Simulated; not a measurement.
# Al2NaS4, a composed functional: a self-consistent calculation at fixed positions

Program: an electronic-structure code (development build), plane waves with its own PAW datasets. The cell is a known structure type with other elements put in, at an estimated volume. It was generated, and needn't be a real material.

## Input

Lengths are in Å, energies in eV and positions fractional. Keys for the starting density, mixing and convergence are left out.

```yaml
crystal:
  lattice:
    - [0.0, 5.464538, 0.0]
    - [5.464538, 0.0, 0.0]
    - [2.732269, 2.732269, -5.108068]
  atoms:
    - { symbol: Al, position: [0.5, 0.5, 0.0] }
    - { symbol: Na, position: [0.0, 0.0, 0.0] }
    - { symbol: Al, position: [0.75, 0.25, 0.5] }
    - { symbol: S, position: [0.397, 0.417, 0.726] }
    - { symbol: S, position: [0.583, 0.123, 0.274] }
    - { symbol: S, position: [0.877, 0.857, 0.726] }
    - { symbol: S, position: [0.143, 0.603, 0.274] }
kpoints:
  mp_grid: { grid: [4, 4, 4], shift: [0.0, 0.0, 0.5] }
magnetization:
  spin_polarized: false
scf:
  occupations: { method: fermi_dirac }
  lower_state_search: "off"
hamiltonian:
  pseudopotentials: { kind: paw }
  xc: { exchange: r2scan, correlation: pbe }
basis:
  ecutwfc: 500
```

## Result

- Free energy: -6200.1490 eV per cell, -885.7356 eV per atom (its zero depends on the PAW datasets)
- Energy extrapolated to zero smearing: -6200.0467 eV per cell
- Valence electrons: 39
- k-points at the start of the run: 12
- Spin: not polarised

Electrons near each atom are the smooth valence density's integral over a sphere (radii in Å: Al 1.40, Na 1.40, S 1.32). The spheres may overlap, only waves up to 11 Å⁻¹ are summed, and the values aren't ionic charges.

| Atom | Electrons |
|---|---|
| Al 1 | 2.46 |
| Na 2 | 8.56 |
| Al 3 | 2.24 |
| S 4 | 5.40 |
| S 5 | 5.40 |
| S 6 | 5.40 |
| S 7 | 5.40 |

Long-wave Fourier components of the smooth valence density, as its integral over the cell times exp(-iG·r), in electrons:

| h k l | d, Å | Re | Im |
|---|---|---|---|
| 0 0 1 | 5.108 | 5.09 | 0.00 |
| 0 1 0 | 4.819 | 4.85 | -0.57 |
| 0 1 1 | 4.819 | 4.85 | 0.57 |
| 1 0 0 | 4.819 | 4.85 | 0.57 |
| 1 0 1 | 4.819 | 4.85 | -0.57 |
| 1 1 1 | 3.864 | 7.50 | 0.00 |
| 1 -1 0 | 3.864 | 7.50 | 0.00 |
| 1 1 0 | 3.082 | 7.66 | 10.9 |
| 1 1 2 | 3.082 | 7.66 | -10.9 |
| 1 -1 1 | 3.082 | 7.66 | 10.9 |
| 1 -1 -1 | 3.082 | 7.66 | -10.9 |
| 0 1 2 | 2.890 | 7.32 | -0.60 |
| 0 1 -1 | 2.890 | 7.32 | 0.60 |
| 1 0 2 | 2.890 | 7.32 | 0.60 |

This state isn't known to be the ground state.
